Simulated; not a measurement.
# MgN2S2, a composed functional: a self-consistent calculation at fixed positions

Program: an electronic-structure code (development build), plane waves with its own PAW datasets. The cell is a known structure type with other elements put in, then strained and with its atoms displaced. It was generated, and needn't be a real material.

## Input

Lengths are in Å, energies in eV and positions fractional. Keys for the starting density, mixing and convergence are left out.

```yaml
crystal:
  lattice:
    - [1.674675, 2.882244, -0.068878]
    - [-1.615402, 2.848022, -0.014974]
    - [-0.092805, -0.083349, 5.631714]
  atoms:
    - { symbol: Mg, position: [0.081318, 0.902951, 0.005673] }
    - { symbol: "N", position: [0.274299, 0.277581, 0.241632] }
    - { symbol: "N", position: [0.745063, 0.626603, 0.68246] }
    - { symbol: S, position: [0.389995, 0.303741, 0.59508] }
    - { symbol: S, position: [0.702135, 0.687027, 0.389555] }
kpoints:
  mp_grid: { grid: [6, 6, 3], shift: [0.5, 0.0, 0.0] }
magnetization:
  spin_polarized: false
scf:
  occupations: { method: fermi_dirac }
  lower_state_search: "off"
hamiltonian:
  pseudopotentials: { kind: paw }
  xc: { exchange: r2scan, correlation: pbe }
basis:
  ecutwfc: 500
```

## Result

- Free energy: -4496.3151 eV per cell, -899.2630 eV per atom (its zero depends on the PAW datasets)
- Energy extrapolated to zero smearing: -4496.2893 eV per cell
- Valence electrons: 32
- k-points at the start of the run: 54
- Spin: not polarised

Electrons near each atom are the smooth valence density's integral over a sphere (radii in Å: Mg 1.40, N 1.02, S 1.32). The spheres may overlap, only waves up to 11 Å⁻¹ are summed, and the values aren't ionic charges.

| Atom | Electrons |
|---|---|
| Mg 1 | 9.08 |
| N 2 | 5.00 |
| N 3 | 5.18 |
| S 4 | 6.20 |
| S 5 | 6.67 |

Long-wave Fourier components of the smooth valence density, as its integral over the cell times exp(-iG·r), in electrons:

| h k l | d, Å | Re | Im |
|---|---|---|---|
| 0 0 1 | 5.628 | -0.30 | -1.14 |
| 1 0 0 | 2.877 | 2.93 | -2.75 |
| 1 1 0 | 2.864 | -0.92 | 0.21 |
| 0 1 0 | 2.827 | 1.22 | 2.91 |
| 0 0 2 | 2.814 | 2.68 | -3.11 |
| 1 0 -1 | 2.607 | 11.4 | -4.76 |
| 1 1 -1 | 2.583 | 7.63 | -0.23 |
| 0 1 1 | 2.540 | 4.58 | 1.38 |
| 1 1 1 | 2.523 | 9.64 | 2.02 |
| 1 0 1 | 2.518 | 3.41 | -5.23 |
| 0 1 -1 | 2.513 | 9.60 | 4.19 |
| 1 0 -2 | 2.056 | 5.55 | -2.25 |
| 1 1 -2 | 2.037 | 8.27 | 0.64 |
| 0 1 2 | 2.008 | 5.53 | 4.92 |

This state isn't known to be the ground state.
